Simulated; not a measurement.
# NdOs2Si2, PBE: a self-consistent calculation at fixed positions

Program: an electronic-structure code (development build), plane waves with its own PAW datasets. The cell is a known structure type with other elements put in, at an estimated volume. It was generated, and needn't be a real material.

## Input

Lengths are in Å, energies in eV and positions fractional. Keys for the starting density, mixing and convergence are left out.

```yaml
crystal:
  lattice:
    - [0.0, 4.0365823, 0.0]
    - [4.0365823, 0.0, 0.0]
    - [2.01829065, 2.01829065, -5.29220532]
  atoms:
    - { symbol: Nd, position: [0.0, 0.0, 0.0] }
    - { symbol: Os, position: [0.75, 0.25, 0.5] }
    - { symbol: Os, position: [0.25, 0.75, 0.5] }
    - { symbol: Si, position: [0.3797, 0.3797, 0.2406] }
    - { symbol: Si, position: [0.6203, 0.6203, 0.7594] }
kpoints:
  mp_grid: { grid: [5, 5, 4], shift: [0.5, 0.5, 0.0] }
magnetization:
  spin_polarized: true
scf:
  occupations: { method: fermi_dirac, width: 0.0349 }
hamiltonian:
  pseudopotentials: { kind: paw }
  xc: pbe
basis:
  ecutwfc: 420
```

## Result

- Free energy: -31374.6726 eV per cell, -6274.9345 eV per atom (its zero depends on the PAW datasets)
- Energy extrapolated to zero smearing: -31374.6639 eV per cell
- Valence electrons: 54
- k-points at the start of the run: 51 (the crystal's symmetry wasn't imposed)
- Spin: collinear
- Total spin moment of the cell: about 3.2 μB

Electrons near each atom are the smooth valence density's integral over a sphere (radii in Å: Nd 1.40, Os 1.40, Si 1.40). The spheres may overlap, only waves up to 11 Å⁻¹ are summed, and the values aren't ionic charges. The spin moments are the program's own, from other spheres that don't overlap.

| Atom | Electrons | Spin moment, μB |
|---|---|---|
| Nd 1 | 11.57 | 3.15 |
| Os 2 | 15.05 | -0.04 |
| Os 3 | 15.05 | -0.04 |
| Si 4 | 3.96 | 0.00 |
| Si 5 | 3.96 | 0.00 |

Long-wave Fourier components of the smooth valence density, as its integral over the cell times exp(-iG·r), in electrons:

| h k l | d, Å | Re | Im |
|---|---|---|---|
| 0 0 1 | 5.292 | -15.5 | 0.00 |
| 0 1 0 | 3.772 | 5.79 | 0.00 |
| 1 0 0 | 3.772 | 5.79 | 0.00 |
| 0 1 1 | 3.772 | 5.79 | 0.00 |
| 1 0 1 | 3.772 | 5.79 | 0.00 |
| 1 -1 0 | 2.854 | -9.23 | 0.00 |
| 1 1 1 | 2.854 | -9.23 | 0.00 |
| 0 1 -1 | 2.656 | 6.48 | 0.00 |
| 1 0 -1 | 2.656 | 6.48 | 0.00 |
| 0 1 2 | 2.656 | 6.48 | 0.00 |
| 1 0 2 | 2.656 | 6.49 | 0.00 |
| 0 0 2 | 2.646 | 19.6 | 0.00 |
| 1 1 0 | 2.512 | 19.7 | 0.00 |
| 1 -1 1 | 2.512 | 19.7 | 0.00 |

This state isn't known to be the ground state. An open f shell has many self-consistent states, and a run often ends in a higher one.
